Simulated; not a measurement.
# O, PBEsol: a self-consistent calculation at fixed positions

Program: an electronic-structure code (development build), plane waves with its own PAW datasets. The system is an isolated atom, molecule or cluster in a periodic box.

## Input

Lengths are in Å, energies in eV and positions fractional. Keys for the starting density, mixing and convergence are left out.

```yaml
crystal:
  lattice:
    - [11.20247, 0.0, 0.0]
    - [0.0, 11.62714, 0.0]
    - [0.0, 0.0, 11.503838]
  atoms:
    - { symbol: O, position: [0.24304, 0.793527, 0.100968] }
kpoints:
  mp_grid: { grid: [1, 1, 1], shift: [0.0, 0.0, 0.0] }
magnetization:
  spin_polarized: false
scf:
  occupations: { method: fermi_dirac, width: 0.0262 }
  lower_state_search: "off"
hamiltonian:
  pseudopotentials: { kind: paw }
  xc: pbesol
basis:
  ecutwfc: 420
```

## Result

- Free energy: -553.1663 eV per cell, -553.1663 eV per atom (its zero depends on the PAW datasets)
- Energy extrapolated to zero smearing: -553.1163 eV per cell
- Valence electrons: 6
- k-points at the start of the run: 1
- Spin: not polarised

Electrons near each atom are the smooth valence density's integral over a sphere (radii in Å: O 0.95). The spheres may overlap, only waves up to 11 Å⁻¹ are summed, and the values aren't ionic charges.

| Atom | Electrons |
|---|---|
| O 1 | 5.00 |

Long-wave Fourier components of the smooth valence density, as its integral over the cell times exp(-iG·r), in electrons:

| h k l | d, Å | Re | Im |
|---|---|---|---|
| 0 1 0 | 11.627 | 1.58 | 5.63 |
| 0 0 1 | 11.504 | 4.70 | -3.46 |
| 1 0 0 | 11.203 | 0.26 | -5.83 |
| 0 1 1 | 8.178 | 4.48 | 3.50 |
| 0 1 -1 | 8.178 | -2.01 | 5.32 |
| 1 1 0 | 8.067 | 5.53 | -1.29 |
| 1 -1 0 | 8.067 | -5.40 | -1.77 |
| 1 0 1 | 8.026 | -3.16 | -4.72 |
| 1 0 -1 | 8.026 | 3.56 | -4.42 |
| 1 1 1 | 6.605 | 3.59 | -4.21 |
| 1 1 -1 | 6.605 | 5.09 | 2.18 |
| 1 -1 1 | 6.605 | -5.26 | 1.73 |
| 1 -1 -1 | 6.605 | -3.21 | -4.51 |
| 0 2 0 | 5.814 | -4.62 | 2.81 |

This state isn't known to be the ground state.
